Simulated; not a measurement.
# Ge2Ta2Ag2, r2SCAN: a self-consistent calculation at fixed positions

Program: an electronic-structure code (development build), plane waves with its own PAW datasets. The cell is a known structure type with other elements put in, at an estimated volume. It was generated, and needn't be a real material.

## Input

Lengths are in Å, energies in eV and positions fractional. Keys for the starting density, mixing and convergence are left out.

```yaml
crystal:
  lattice:
    - [4.230312, 0.0, 0.0]
    - [0.0, 4.230312, 0.0]
    - [0.0, 0.0, 7.18564]
  atoms:
    - { symbol: Ge, position: [0.0, 0.5, 0.721] }
    - { symbol: Ge, position: [0.5, 0.0, 0.279] }
    - { symbol: Ta, position: [0.0, 0.5, 0.165] }
    - { symbol: Ta, position: [0.5, 0.0, 0.835] }
    - { symbol: Ag, position: [0.0, 0.0, 0.0] }
    - { symbol: Ag, position: [0.5, 0.5, 0.0] }
kpoints:
  mp_grid: { grid: [4, 4, 3], shift: [0.0, 0.0, 0.5] }
magnetization:
  spin_polarized: false
scf:
  occupations: { method: fermi_dirac, width: 0.0463 }
  lower_state_search: "off"
hamiltonian:
  pseudopotentials: { kind: paw }
  xc: r2scan
basis:
  ecutwfc: 500
```

## Result

- Free energy: -43692.2605 eV per cell, -7282.0434 eV per atom (its zero depends on the PAW datasets)
- Energy extrapolated to zero smearing: -43692.2429 eV per cell
- Valence electrons: 92
- k-points at the start of the run: 12
- Spin: not polarised

Electrons near each atom are the smooth valence density's integral over a sphere (radii in Å: Ge 1.40, Ta 1.40, Ag 1.40). The spheres may overlap, only waves up to 11 Å⁻¹ are summed, and the values aren't ionic charges.

| Atom | Electrons |
|---|---|
| Ge 1 | 12.78 |
| Ge 2 | 12.78 |
| Ta 3 | 11.45 |
| Ta 4 | 11.45 |
| Ag 5 | 18.91 |
| Ag 6 | 18.91 |

Long-wave Fourier components of the smooth valence density, as its integral over the cell times exp(-iG·r), in electrons:

| h k l | d, Å | Re | Im |
|---|---|---|---|
| 0 0 1 | 7.186 | 41.8 | 0.00 |
| 0 1 1 | 3.646 | 0.00 | -7.43 |
| 0 1 -1 | 3.646 | 0.00 | 7.43 |
| 1 0 1 | 3.646 | 0.00 | 7.43 |
| 1 0 -1 | 3.646 | 0.00 | -7.43 |
| 0 0 2 | 3.593 | 0.99 | 0.00 |
| 1 1 0 | 2.991 | -6.94 | 0.00 |
| 1 -1 0 | 2.991 | -6.94 | 0.00 |
| 1 1 1 | 2.762 | 20.7 | 0.00 |
| 1 1 -1 | 2.762 | 20.7 | 0.00 |
| 1 -1 1 | 2.762 | 20.7 | 0.00 |
| 1 -1 -1 | 2.762 | 20.7 | 0.00 |
| 0 1 2 | 2.739 | 0.00 | 17.0 |
| 0 1 -2 | 2.739 | 0.00 | -17.0 |

This state isn't known to be the ground state.
